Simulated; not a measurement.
# PLiS4ZnC, PBE: a self-consistent calculation at fixed positions

Program: an electronic-structure code (development build), plane waves with its own PAW datasets. The cell is a crystal's, with a point defect. It was generated, and needn't be a real material.

## Input

Lengths are in Å, energies in eV and positions fractional. Keys for the starting density, mixing and convergence are left out.

```yaml
crystal:
  lattice:
    - [-0.160884, 5.774516, -0.234597]
    - [5.943056, -0.160884, 0.000825]
    - [2.890444, 2.989039, -4.600018]
  atoms:
    - { symbol: P, position: [0.767003, 0.255104, 0.510024] }
    - { symbol: Li, position: [0.505751, 0.497238, 0.002603] }
    - { symbol: S, position: [0.398587, 0.9196, 0.743088] }
    - { symbol: S, position: [0.089706, 0.1464, 0.252842] }
    - { symbol: S, position: [0.862534, 0.345693, 0.717507] }
    - { symbol: S, position: [0.645267, 0.601005, 0.263411] }
    - { symbol: Zn, position: [0.024845, 0.997244, 0.979885] }
    - { symbol: C, position: [0.239191, 0.705307, 0.563166] }
kpoints:
  mp_grid: { grid: [4, 4, 4], shift: [0.0, 0.5, 0.5] }
magnetization:
  spin_polarized: false
scf:
  occupations: { method: fermi_dirac }
  lower_state_search: "off"
hamiltonian:
  pseudopotentials: { kind: paw }
  xc: pbe
basis:
  ecutwfc: 420
```

## Result

- Free energy: -8135.6837 eV per cell, -1016.9605 eV per atom (its zero depends on the PAW datasets)
- Energy extrapolated to zero smearing: -8135.6515 eV per cell
- Valence electrons: 48
- k-points at the start of the run: 32
- Spin: not polarised

Electrons near each atom are the smooth valence density's integral over a sphere (radii in Å: P 1.39, Li 1.40, S 1.32, Zn 1.40, C 1.06). The spheres may overlap, only waves up to 11 Å⁻¹ are summed, and the values aren't ionic charges.

| Atom | Electrons |
|---|---|
| P 1 | 5.41 |
| Li 2 | 2.83 |
| S 3 | 5.50 |
| S 4 | 5.38 |
| S 5 | 5.63 |
| S 6 | 5.27 |
| Zn 7 | 11.48 |
| C 8 | 3.03 |

Long-wave Fourier components of the smooth valence density, as its integral over the cell times exp(-iG·r), in electrons:

| h k l | d, Å | Re | Im |
|---|---|---|---|
| 1 0 1 | 5.028 | 8.57 | -3.02 |
| 0 1 1 | 4.953 | 8.81 | 4.28 |
| 0 1 0 | 4.939 | 7.40 | -2.43 |
| 1 0 0 | 4.670 | 8.52 | 0.23 |
| 0 0 1 | 4.472 | 4.85 | 2.39 |
| 1 -1 0 | 4.250 | 5.70 | -0.77 |
| 1 1 1 | 4.023 | 5.46 | 0.79 |
| 1 -1 1 | 3.174 | 14.9 | -13.1 |
| 1 1 2 | 3.082 | 13.5 | 9.53 |
| 1 -1 -1 | 2.995 | 13.7 | 7.94 |
| 0 2 1 | 2.968 | 4.56 | 1.64 |
| 1 1 0 | 2.907 | 13.3 | -10.2 |
| 2 0 1 | 2.877 | 4.31 | -3.11 |
| 1 0 2 | 2.740 | 5.57 | -0.57 |

This state isn't known to be the ground state.
